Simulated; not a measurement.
# Rb4Se6, PBE: a self-consistent calculation at fixed positions

Program: an electronic-structure code (development build), plane waves with its own PAW datasets. The cell is a known structure type with other elements put in, at an estimated volume. It was generated, and needn't be a real material.

## Input

Lengths are in Å, energies in eV and positions fractional. Keys for the starting density, mixing and convergence are left out.

```yaml
crystal:
  lattice:
    - [0.0, 6.616949, 0.0]
    - [3.32843, -3.308475, 5.827117]
    - [5.464376, 0.0, -5.827117]
  atoms:
    - { symbol: Rb, position: [0.438, 0.16, 0.135] }
    - { symbol: Rb, position: [0.722, 0.16, 0.635] }
    - { symbol: Rb, position: [0.839, 0.0, 0.0] }
    - { symbol: Rb, position: [0.161, 0.0, 0.5] }
    - { symbol: Se, position: [0.074, 0.426, 0.474] }
    - { symbol: Se, position: [0.352, 0.426, 0.974] }
    - { symbol: Se, position: [0.518, 0.78, 0.299] }
    - { symbol: Se, position: [0.262, 0.78, 0.799] }
    - { symbol: Se, position: [0.924, 0.562, 0.081] }
    - { symbol: Se, position: [0.638, 0.562, 0.581] }
kpoints:
  mp_grid: { grid: [3, 3, 3], shift: [0.0, 0.5, 0.5] }
magnetization:
  spin_polarized: false
scf:
  occupations: { method: fermi_dirac }
  lower_state_search: "off"
hamiltonian:
  pseudopotentials: { kind: paw }
  xc: pbe
basis:
  ecutwfc: 420
```

## Result

- Free energy: -45884.3342 eV per cell, -4588.4334 eV per atom (its zero depends on the PAW datasets)
- Energy extrapolated to zero smearing: -45884.1150 eV per cell
- Valence electrons: 132
- k-points at the start of the run: 10
- Spin: not polarised

Electrons near each atom are the smooth valence density's integral over a sphere (radii in Å: Rb 1.40, Se 1.40). The spheres may overlap, only waves up to 11 Å⁻¹ are summed, and the values aren't ionic charges.

| Atom | Electrons |
|---|---|
| Rb 1 | 7.52 |
| Rb 2 | 7.52 |
| Rb 3 | 7.45 |
| Rb 4 | 7.45 |
| Se 5 | 14.67 |
| Se 6 | 14.67 |
| Se 7 | 14.70 |
| Se 8 | 14.70 |
| Se 9 | 14.63 |
| Se 10 | 14.63 |

Long-wave Fourier components of the smooth valence density, as the integral over the cell of the density times exp(-iG·r), in electrons:

| h k l | d, Å | Re | Im |
|---|---|---|---|
| 0 1 0 | 6.414 | -25.5 | 14.5 |
| 1 0 0 | 5.881 | -7.95 | -8.76 |
| 1 -1 0 | 5.881 | -7.95 | 8.76 |
| 1 -1 1 | 4.996 | 7.90 | -9.95 |
| 1 0 -1 | 4.996 | -7.90 | -9.95 |
| 1 0 1 | 4.382 | 5.68 | -6.00 |
| 1 -1 -1 | 4.382 | -5.68 | -6.00 |
| 0 0 2 | 3.817 | 25.6 | -9.26 |
| 0 1 -2 | 3.810 | -15.3 | -33.9 |
| 1 1 -1 | 3.611 | 4.62 | 1.13 |
| 1 -2 1 | 3.611 | -4.62 | 1.13 |
| 1 1 0 | 3.591 | -5.35 | -9.03 |
| 1 -2 0 | 3.591 | -5.35 | 9.03 |
| 1 0 -2 | 3.420 | -4.92 | 5.01 |

This state isn't known to be the ground state.
